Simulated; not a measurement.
# Li2PbSiS4, PBE: a self-consistent calculation at fixed positions

Program: an electronic-structure code (development build), plane waves with its own PAW datasets. The cell is disordered. It was generated, and needn't be a real material.

## Input

Lengths are in Å, energies in eV and positions fractional. Keys for the starting density, mixing and convergence are left out.

```yaml
crystal:
  lattice:
    - [4.812646, -0.699025, -0.781763]
    - [2.064439, 5.604711, -0.346616]
    - [0.535067, -0.014897, 5.979507]
  atoms:
    - { symbol: Li, position: [0.575953, 0.011415, 0.77048] }
    - { symbol: Li, position: [0.021541, 0.260232, 0.876644] }
    - { symbol: Pb, position: [0.092287, 0.025624, 0.425019] }
    - { symbol: Si, position: [0.124049, 0.481857, 0.268668] }
    - { symbol: S, position: [0.13766, 0.810161, 0.99369] }
    - { symbol: S, position: [0.60976, 0.253428, 0.164067] }
    - { symbol: S, position: [0.949285, 0.641834, 0.636708] }
    - { symbol: S, position: [0.569143, 0.676858, 0.306091] }
kpoints:
  mp_grid: { grid: [4, 3, 3], shift: [0.0, 0.0, 0.5] }
magnetization:
  spin_polarized: false
scf:
  occupations: { method: gaussian, width: 0.0926 }
  lower_state_search: "off"
hamiltonian:
  pseudopotentials: { kind: paw }
  xc: pbe
basis:
  ecutwfc: 420
```

## Result

- Free energy: -16559.9891 eV per cell, -2069.9986 eV per atom (its zero depends on the PAW datasets)
- Energy extrapolated to zero smearing: -16559.9831 eV per cell
- Valence electrons: 48
- k-points at the start of the run: 19
- Spin: not polarised

Electrons near each atom are the smooth valence density's integral over a sphere (radii in Å: Li 1.40, Pb 1.40, Si 1.40, S 1.32). The spheres may overlap, only waves up to 11 Å⁻¹ are summed, and the values aren't ionic charges.

| Atom | Electrons |
|---|---|
| Li 1 | 2.42 |
| Li 2 | 2.53 |
| Pb 3 | 11.94 |
| Si 4 | 2.96 |
| S 5 | 5.16 |
| S 6 | 5.19 |
| S 7 | 5.19 |
| S 8 | 5.12 |

Long-wave Fourier components of the smooth valence density, as its integral over the cell times exp(-iG·r), in electrons:

| h k l | d, Å | Re | Im |
|---|---|---|---|
| 0 0 1 | 5.988 | -5.94 | -8.88 |
| 0 1 0 | 5.844 | 7.37 | 2.99 |
| 1 0 0 | 4.802 | 10.3 | -3.96 |
| 0 1 -1 | 4.213 | -2.54 | -1.11 |
| 1 1 0 | 4.169 | 6.53 | -3.96 |
| 0 1 1 | 4.152 | -6.44 | -2.39 |
| 1 0 -1 | 3.873 | -4.54 | -1.36 |
| 1 0 1 | 3.631 | -7.20 | 4.74 |
| 1 1 -1 | 3.535 | 3.65 | 13.7 |
| 1 -1 0 | 3.376 | 3.09 | -5.72 |
| 1 1 1 | 3.318 | -3.70 | -1.27 |
| 0 0 2 | 2.994 | 0.92 | 5.43 |
| 1 -1 -1 | 2.990 | -7.31 | 6.74 |
| 0 2 0 | 2.922 | 1.50 | -4.61 |

This state isn't known to be the ground state.
